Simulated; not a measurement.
# CoBr2, HSE06: a self-consistent calculation at fixed positions

Program: an electronic-structure code (development build), plane waves with its own PAW datasets. The cell is a known structure type with other elements put in, at an estimated volume. It was generated, and needn't be a real material.

## Input

Lengths are in Å, energies in eV and positions fractional. Keys for the starting density, mixing and convergence are left out.

```yaml
crystal:
  lattice:
    - [1.053182, -3.50711, 0.0]
    - [0.0, 1.911686, -3.12322]
    - [6.365947, 0.0, 0.0]
  atoms:
    - { symbol: Co, position: [0.0, 0.0, 0.0] }
    - { symbol: Br, position: [0.5, 0.75, 0.75] }
    - { symbol: Br, position: [0.5, 0.25, 0.25] }
kpoints:
  mp_grid: { grid: [4, 4, 2], shift: [0, 0, 0] }
magnetization:
  spin_polarized: false
scf:
  occupations: { method: fermi_dirac }
hamiltonian:
  pseudopotentials: { kind: paw }
  xc: hse06
basis:
  ecutwfc: 420
```

## Result

The hybrid ran on the mesh above. Its free energy and density were then corrected to a 6×6×3 mesh, by adding the change that a PBE run showed between the two meshes.

- Free energy: -10694.5069 eV per cell, -3564.8356 eV per atom (its zero depends on the PAW datasets)
- Valence electrons: 31
- k-points at the start of the run: 14
- Spin: not polarised

Electrons near each atom are the smooth valence density's integral over a sphere (radii in Å: Co 1.39, Br 1.40). The spheres may overlap, only waves up to 11 Å⁻¹ are summed, and the values aren't ionic charges.

| Atom | Electrons |
|---|---|
| Co 1 | 16.16 |
| Br 2 | 6.11 |
| Br 3 | 6.11 |

Long-wave Fourier components of the smooth valence density, as the integral over the cell of the density times exp(-iG·r), in electrons:

| h k l | d, Å | Re | Im |
|---|---|---|---|
| 0 0 1 | 6.005 | 15.5 | 0.00 |
| 0 1 0 | 3.123 | 12.7 | 0.00 |
| 1 -1 0 | 3.123 | 12.7 | 0.00 |
| 1 0 1 | 3.123 | 12.8 | 0.00 |
| 0 0 2 | 3.002 | 6.88 | 0.00 |
| 0 1 1 | 2.991 | 6.86 | 0.00 |
| 1 -1 1 | 2.991 | 6.86 | 0.00 |
| 1 0 0 | 2.991 | 6.87 | 0.00 |
| 0 1 -1 | 2.593 | 15.6 | 0.00 |
| 1 0 2 | 2.593 | 15.7 | 0.00 |
| 1 -1 -1 | 2.593 | 15.6 | 0.00 |
| 0 1 2 | 2.380 | 10.9 | 0.00 |
| 1 0 -1 | 2.380 | 10.9 | 0.00 |
| 1 -1 2 | 2.380 | 10.9 | 0.00 |

A later search on this cell and these settings reached a state 71 meV per atom lower, so the state above isn't the ground state. Spin polarisation was switched off, and a magnetic state may lie much lower.
